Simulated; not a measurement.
# LuGe2, PBE: a self-consistent calculation at fixed positions

Program: an electronic-structure code (development build), plane waves with its own PAW datasets. The cell is a known structure type with other elements put in, at an estimated volume. It was generated, and needn't be a real material.

## Input

Lengths are in Å, energies in eV and positions fractional. Keys for the starting density, mixing and convergence are left out.

```yaml
crystal:
  lattice:
    - [3.902273, 0.0, 0.0]
    - [-1.951136, 3.379472, 0.0]
    - [0.0, 0.0, 4.214454]
  atoms:
    - { symbol: Lu, position: [0.0, 0.0, 0.0] }
    - { symbol: Ge, position: [0.3333, 0.6667, 0.5] }
    - { symbol: Ge, position: [0.6666, 0.3333, 0.5] }
kpoints:
  mp_grid: { grid: [5, 5, 4], shift: [0.0, 0.0, 0.5] }
magnetization:
  spin_polarized: false
scf:
  occupations: { method: fermi_dirac }
  lower_state_search: "off"
hamiltonian:
  pseudopotentials: { kind: paw }
  xc: pbe
basis:
  ecutwfc: 420
```

## Result

- Free energy: -23322.3295 eV per cell, -7774.1098 eV per atom (its zero depends on the PAW datasets)
- Energy extrapolated to zero smearing: -23322.3103 eV per cell
- Valence electrons: 53
- k-points at the start of the run: 18
- Spin: not polarised

Electrons near each atom are the smooth valence density's integral over a sphere (radii in Å: Lu 1.40, Ge 1.40). The spheres may overlap, only waves up to 11 Å⁻¹ are summed, and the values aren't ionic charges.

| Atom | Electrons |
|---|---|
| Lu 1 | 22.89 |
| Ge 2 | 13.52 |
| Ge 3 | 13.52 |

Long-wave Fourier components of the smooth valence density, as its integral over the cell times exp(-iG·r), in electrons:

| h k l | d, Å | Re | Im |
|---|---|---|---|
| 0 0 1 | 4.215 | -2.52 | 0.00 |
| 0 1 0 | 3.380 | 7.95 | 0.00 |
| 1 0 0 | 3.380 | 7.94 | 0.00 |
| 1 -1 0 | 3.380 | 7.94 | 0.00 |
| 0 1 1 | 2.636 | 24.7 | 0.00 |
| 0 1 -1 | 2.636 | 24.7 | 0.00 |
| 1 0 1 | 2.636 | 24.7 | 0.00 |
| 1 0 -1 | 2.636 | 24.7 | 0.00 |
| 1 -1 1 | 2.636 | 24.7 | 0.00 |
| 1 -1 -1 | 2.636 | 24.7 | 0.00 |
| 0 0 2 | 2.107 | 28.3 | 0.00 |
| 1 1 0 | 1.951 | 26.5 | 0.00 |
| 1 -2 0 | 1.951 | 26.5 | 0.00 |
| 2 -1 0 | 1.951 | 26.5 | 0.01 |

This state isn't known to be the ground state.
